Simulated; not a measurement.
# VKNa2O2, r2SCAN0: a self-consistent calculation at fixed positions

Program: an electronic-structure code (development build), plane waves with its own PAW datasets. The cell is a known structure type with other elements put in, at an estimated volume. It was generated, and needn't be a real material.

## Input

Lengths are in Å, energies in eV and positions fractional. Keys for the starting density, mixing and convergence are left out.

```yaml
crystal:
  lattice:
    - [0.0, 4.334469, 0.0]
    - [4.334469, 0.0, 0.0]
    - [2.167235, 2.167235, -5.4549]
  atoms:
    - { symbol: V, position: [0.0, 0.0, 0.0], spin: 2.0 }
    - { symbol: K, position: [0.581, 0.581, 0.838] }
    - { symbol: Na, position: [0.266, 0.766, 0.468] }
    - { symbol: Na, position: [0.766, 0.266, 0.468] }
    - { symbol: O, position: [0.833, 0.833, 0.334] }
    - { symbol: O, position: [0.159, 0.159, 0.682] }
kpoints:
  mp_grid: { grid: [5, 5, 4], shift: [0, 0, 0] }
magnetization:
  spin_polarized: true
scf:
  occupations: { method: fermi_dirac }
hamiltonian:
  pseudopotentials: { kind: paw }
  xc: r2scan0
basis:
  ecutwfc: 500
```

## Result

- Free energy: -8573.4107 eV per cell, -1428.9018 eV per atom (its zero depends on the PAW datasets)
- Energy extrapolated to zero smearing: -8573.4105 eV per cell
- Valence electrons: 52
- k-points at the start of the run: 33
- Spin: collinear
- Total spin moment of the cell: about 2.0 μB

Electrons near each atom are the smooth valence density's integral over a sphere (radii in Å: V 1.40, K 1.40, Na 1.40, O 0.95). The spheres may overlap, only waves up to 11 Å⁻¹ are summed, and the values aren't ionic charges. The spin moments are the program's own, from other spheres that don't overlap.

| Atom | Electrons | Spin moment, μB |
|---|---|---|
| V 1 | 13.01 | 1.33 |
| K 2 | 7.92 | 0.01 |
| Na 3 | 8.43 | 0.00 |
| Na 4 | 8.43 | 0.00 |
| O 5 | 5.76 | -0.07 |
| O 6 | 5.76 | -0.07 |

Long-wave Fourier components of the smooth valence density, as its integral over the cell times exp(-iG·r), in electrons:

| h k l | d, Å | Re | Im |
|---|---|---|---|
| 0 0 1 | 5.455 | -5.84 | 3.16 |
| 0 1 0 | 4.028 | 9.93 | 3.22 |
| 0 1 1 | 4.028 | 9.93 | -3.22 |
| 1 0 0 | 4.028 | 9.93 | 3.22 |
| 1 0 1 | 4.028 | 9.93 | -3.22 |
| 1 1 1 | 3.065 | 9.27 | 0.00 |
| 1 -1 0 | 3.065 | 9.27 | 0.00 |
| 0 1 2 | 2.786 | -1.00 | -4.02 |
| 0 1 -1 | 2.786 | -1.00 | 4.02 |
| 1 0 2 | 2.786 | -1.00 | -4.02 |
| 1 0 -1 | 2.786 | -1.00 | 4.02 |
| 0 0 2 | 2.728 | 12.8 | 9.68 |
| 1 1 0 | 2.672 | 18.4 | -6.59 |
| 1 1 2 | 2.672 | 18.4 | 6.59 |

This state isn't known to be the ground state. A hybrid can settle in a wrong state on a partly filled d or f shell, so these values are doubtful.
